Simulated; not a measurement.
# Si2Se2Zr2, LDA with spin-orbit coupling: a self-consistent calculation at fixed positions

Program: an electronic-structure code (development build), plane waves with its own PAW datasets. The cell is a crystal's, with a point defect. It was generated, and needn't be a real material. It carries a charge of -2 e.

## Input

Lengths are in Å, energies in eV and positions fractional. Keys for the starting density, mixing and convergence are left out.

```yaml
crystal:
  lattice:
    - [3.786463, 0.039356, 0.053325]
    - [0.039356, 3.725425, 0.037543]
    - [0.1212, 0.08533, 8.266954]
  atoms:
    - { symbol: Si, position: [0.016904, 0.49502, 0.635235] }
    - { symbol: Se, position: [0.475765, 0.037234, 0.384807] }
    - { symbol: Si, position: [0.024979, 0.943485, 0.979471] }
    - { symbol: Se, position: [0.497733, 0.477717, 0.986781] }
    - { symbol: Zr, position: [0.984191, 0.507609, 0.25656] }
    - { symbol: Zr, position: [0.49331, 0.034467, 0.730887] }
kpoints:
  mp_grid: { grid: [5, 5, 2], shift: [0.0, 0.5, 0.0] }
magnetization:
  noncollinear: true
  spin_orbit: true
scf:
  occupations: { method: fermi_dirac }
hamiltonian:
  pseudopotentials: { kind: paw_fr }
  xc: lda
total_charge: -2
basis:
  ecutwfc: 420
```

## Result

- Free energy: -20119.6836 eV per cell, -3353.2806 eV per atom (its zero depends on the PAW datasets)
- Energy extrapolated to zero smearing: -20119.6317 eV per cell
- Valence electrons: 66
- k-points at the start of the run: 26
- Spin: spinor wavefunctions, with every site's spin moment under 0.01 μB

Electrons near each atom are the smooth valence density's integral over a sphere (radii in Å: Si 1.40, Se 1.40, Zr 1.40). The spheres may overlap, only waves up to 11 Å⁻¹ are summed, and the values aren't ionic charges.

| Atom | Electrons |
|---|---|
| Si 1 | 3.50 |
| Se 2 | 15.29 |
| Si 3 | 3.63 |
| Se 4 | 15.41 |
| Zr 5 | 10.23 |
| Zr 6 | 10.43 |

Long-wave Fourier components of the smooth valence density, as the integral over the cell of the density times exp(-iG·r), in electrons:

| h k l | d, Å | Re | Im |
|---|---|---|---|
| 0 0 1 | 8.263 | 3.06 | -5.73 |
| 0 0 2 | 4.132 | 0.09 | 12.0 |
| 1 0 0 | 3.785 | -20.9 | -2.12 |
| 0 1 0 | 3.724 | -0.40 | -5.27 |
| 1 0 1 | 3.479 | -1.98 | -4.60 |
| 0 1 1 | 3.421 | -18.1 | 5.10 |
| 1 0 -1 | 3.405 | -1.93 | 6.55 |
| 0 1 -1 | 3.370 | -18.2 | -2.73 |
| 1 0 2 | 2.831 | -9.51 | -11.8 |
| 0 1 2 | 2.794 | -5.55 | 7.29 |
| 0 0 3 | 2.754 | 19.7 | -5.02 |
| 1 0 -2 | 2.752 | -12.2 | 10.0 |
| 0 1 -2 | 2.739 | -9.98 | -8.14 |
| 1 1 0 | 2.682 | -10.3 | 3.21 |

This state isn't known to be the ground state.
